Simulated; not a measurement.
# W2Li2O8Ni, a composed functional: a self-consistent calculation at fixed positions

Program: an electronic-structure code (development build), plane waves with its own PAW datasets. The cell is disordered. It was generated, and needn't be a real material.

## Input

Lengths are in Å, energies in eV and positions fractional. Keys for the starting density, mixing and convergence are left out.

```yaml
crystal:
  lattice:
    - [4.672185, 0.694195, 0.357961]
    - [0.007341, 4.864505, -1.065974]
    - [-0.968138, -0.06076, 5.866646]
  atoms:
    - { symbol: W, position: [0.240311, 0.74464, 0.055353] }
    - { symbol: W, position: [0.708461, 0.66114, 0.395336] }
    - { symbol: Li, position: [0.246188, 0.380709, 0.403985] }
    - { symbol: Li, position: [0.179751, 0.875166, 0.628286] }
    - { symbol: O, position: [0.781318, 0.758593, 0.880081] }
    - { symbol: O, position: [0.509986, 0.593579, 0.724969] }
    - { symbol: O, position: [0.508283, 0.097464, 0.568463] }
    - { symbol: O, position: [0.882383, 0.455409, 0.03897] }
    - { symbol: O, position: [0.17439, 0.215522, 0.04604] }
    - { symbol: O, position: [0.354965, 0.329913, 0.790591] }
    - { symbol: O, position: [0.794672, 0.971922, 0.170528] }
    - { symbol: O, position: [0.786128, 0.119036, 0.934052] }
    - { symbol: Ni, position: [0.88645, 0.324936, 0.684681] }
kpoints:
  mp_grid: { grid: [4, 4, 3], shift: [0.5, 0.0, 0.0] }
magnetization:
  spin_polarized: false
scf:
  occupations: { method: fermi_dirac }
  lower_state_search: "off"
hamiltonian:
  pseudopotentials: { kind: paw }
  xc:
    exchange: { pbe: { weight: 1.0, kappa: 1.06, mu: 0.2621 } }
    correlation: pbesol
basis:
  ecutwfc: 420
```

## Result

- Free energy: -31767.7716 eV per cell, -2443.6747 eV per atom (its zero depends on the PAW datasets)
- Energy extrapolated to zero smearing: -31767.6181 eV per cell
- Valence electrons: 100
- k-points at the start of the run: 24
- Spin: not polarised

Electrons near each atom are the smooth valence density's integral over a sphere (radii in Å: W 1.40, Li 1.40, O 0.95, Ni 1.38). The spheres may overlap, only waves up to 11 Å⁻¹ are summed, and the values aren't ionic charges.

| Atom | Electrons |
|---|---|
| W 1 | 11.95 |
| W 2 | 12.09 |
| Li 3 | 3.09 |
| Li 4 | 3.05 |
| O 5 | 5.54 |
| O 6 | 5.61 |
| O 7 | 5.54 |
| O 8 | 5.56 |
| O 9 | 5.50 |
| O 10 | 5.48 |
| O 11 | 5.48 |
| O 12 | 5.49 |
| Ni 13 | 17.66 |

Long-wave Fourier components of the smooth valence density, as its integral over the cell times exp(-iG·r), in electrons:

| h k l | d, Å | Re | Im |
|---|---|---|---|
| 0 0 1 | 5.788 | 8.95 | 15.7 |
| 0 1 0 | 4.826 | -10.3 | -3.58 |
| 1 0 0 | 4.689 | 7.08 | 16.2 |
| 0 1 -1 | 4.168 | -13.3 | 11.7 |
| 1 0 -1 | 3.757 | 14.2 | -9.20 |
| 1 1 0 | 3.569 | -1.64 | -12.8 |
| 1 0 1 | 3.539 | 4.51 | -6.87 |
| 0 1 1 | 3.370 | 21.3 | -3.77 |
| 1 1 -1 | 3.359 | -1.02 | 2.16 |
| 1 -1 0 | 3.189 | -3.71 | 8.01 |
| 1 -1 1 | 2.918 | -3.41 | -3.18 |
| 0 0 2 | 2.894 | 1.62 | -10.5 |
| 1 1 1 | 2.794 | 14.0 | 12.1 |
| 0 1 -2 | 2.754 | 17.5 | 10.0 |

This state isn't known to be the ground state.
